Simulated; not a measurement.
# V6O8, a composed functional: a self-consistent calculation at fixed positions

Program: an electronic-structure code (development build), plane waves with its own PAW datasets. The cell is a known structure type with other elements put in, at an estimated volume. It was generated, and needn't be a real material.

## Input

Lengths are in Å, energies in eV and positions fractional. Keys for the starting density, mixing and convergence are left out.

```yaml
crystal:
  lattice:
    - [0.0, 4.384584, 4.384584]
    - [4.384584, 0.0, 4.384584]
    - [4.384584, 4.384584, 0.0]
  atoms:
    - { symbol: V, position: [0.5, 0.5, 0.5], spin: 2.0 }
    - { symbol: V, position: [0.0, 0.5, 0.5], spin: 2.0 }
    - { symbol: V, position: [0.5, 0.5, 0.0], spin: 2.0 }
    - { symbol: V, position: [0.5, 0.0, 0.5], spin: 2.0 }
    - { symbol: V, position: [0.125, 0.125, 0.125], spin: 2.0 }
    - { symbol: V, position: [0.875, 0.875, 0.875], spin: 2.0 }
    - { symbol: O, position: [0.2549, 0.2549, 0.2549] }
    - { symbol: O, position: [0.2647, 0.7451, 0.7451] }
    - { symbol: O, position: [0.2549, 0.2549, 0.7353] }
    - { symbol: O, position: [0.7451, 0.2647, 0.7451] }
    - { symbol: O, position: [0.7353, 0.2549, 0.2549] }
    - { symbol: O, position: [0.7451, 0.7451, 0.7451] }
    - { symbol: O, position: [0.2549, 0.7353, 0.2549] }
    - { symbol: O, position: [0.7451, 0.7451, 0.2647] }
kpoints:
  mp_grid: { grid: [4, 4, 4], shift: [0.0, 0.0, 0.0] }
magnetization:
  spin_polarized: true
scf:
  occupations: { method: gaussian, width: 0.0337 }
hamiltonian:
  pseudopotentials: { kind: paw }
  xc:
    exchange: { pbe: { weight: 1.0, kappa: 1.101, mu: 0.2139 } }
    correlation: pbesol
basis:
  ecutwfc: 420
```

## Result

- Free energy: -22064.1376 eV per cell, -1576.0098 eV per atom (its zero depends on the PAW datasets)
- Energy extrapolated to zero smearing: -22064.1353 eV per cell
- Valence electrons: 126
- k-points at the start of the run: 36 (the crystal's symmetry wasn't imposed)
- Spin: collinear
- Total spin moment of the cell: about 3.7 μB

Electrons near each atom are the smooth valence density's integral over a sphere (radii in Å: V 1.40, O 0.95). The spheres may overlap, only waves up to 11 Å⁻¹ are summed, and the values aren't ionic charges. The spin moments are the program's own, from other spheres that don't overlap.

| Atom | Electrons | Spin moment, μB |
|---|---|---|
| V 1 | 12.20 | -1.77 |
| V 2 | 12.20 | -1.77 |
| V 3 | 12.19 | 1.79 |
| V 4 | 12.19 | 1.79 |
| V 5 | 12.48 | 1.42 |
| V 6 | 12.48 | 1.42 |
| O 7 | 5.69 | -0.03 |
| O 8 | 5.69 | -0.03 |
| O 9 | 5.69 | 0.00 |
| O 10 | 5.69 | 0.00 |
| O 11 | 5.69 | -0.03 |
| O 12 | 5.69 | -0.03 |
| O 13 | 5.69 | 0.00 |
| O 14 | 5.69 | 0.00 |

Long-wave Fourier components of the smooth valence density, as its integral over the cell times exp(-iG·r), in electrons:

| h k l | d, Å | Re | Im |
|---|---|---|---|
| 0 0 1 | 5.063 | -8.45 | 0.00 |
| 0 1 0 | 5.063 | -8.45 | 0.00 |
| 1 0 0 | 5.063 | -8.42 | 0.00 |
| 1 1 1 | 5.063 | 8.42 | 0.00 |
| 0 1 1 | 4.385 | 0.03 | 0.00 |
| 0 1 -1 | 3.100 | 17.0 | 0.00 |
| 1 0 -1 | 3.100 | 17.0 | 0.00 |
| 1 1 2 | 3.100 | -17.0 | 0.00 |
| 1 2 1 | 3.100 | -17.0 | 0.00 |
| 1 -1 0 | 3.100 | 17.0 | 0.00 |
| 2 1 1 | 3.100 | -17.0 | 0.00 |
| 0 1 2 | 2.644 | -25.4 | 0.00 |
| 0 2 1 | 2.644 | -25.4 | 0.00 |
| 1 0 2 | 2.644 | -25.4 | 0.00 |

This state isn't known to be the ground state.
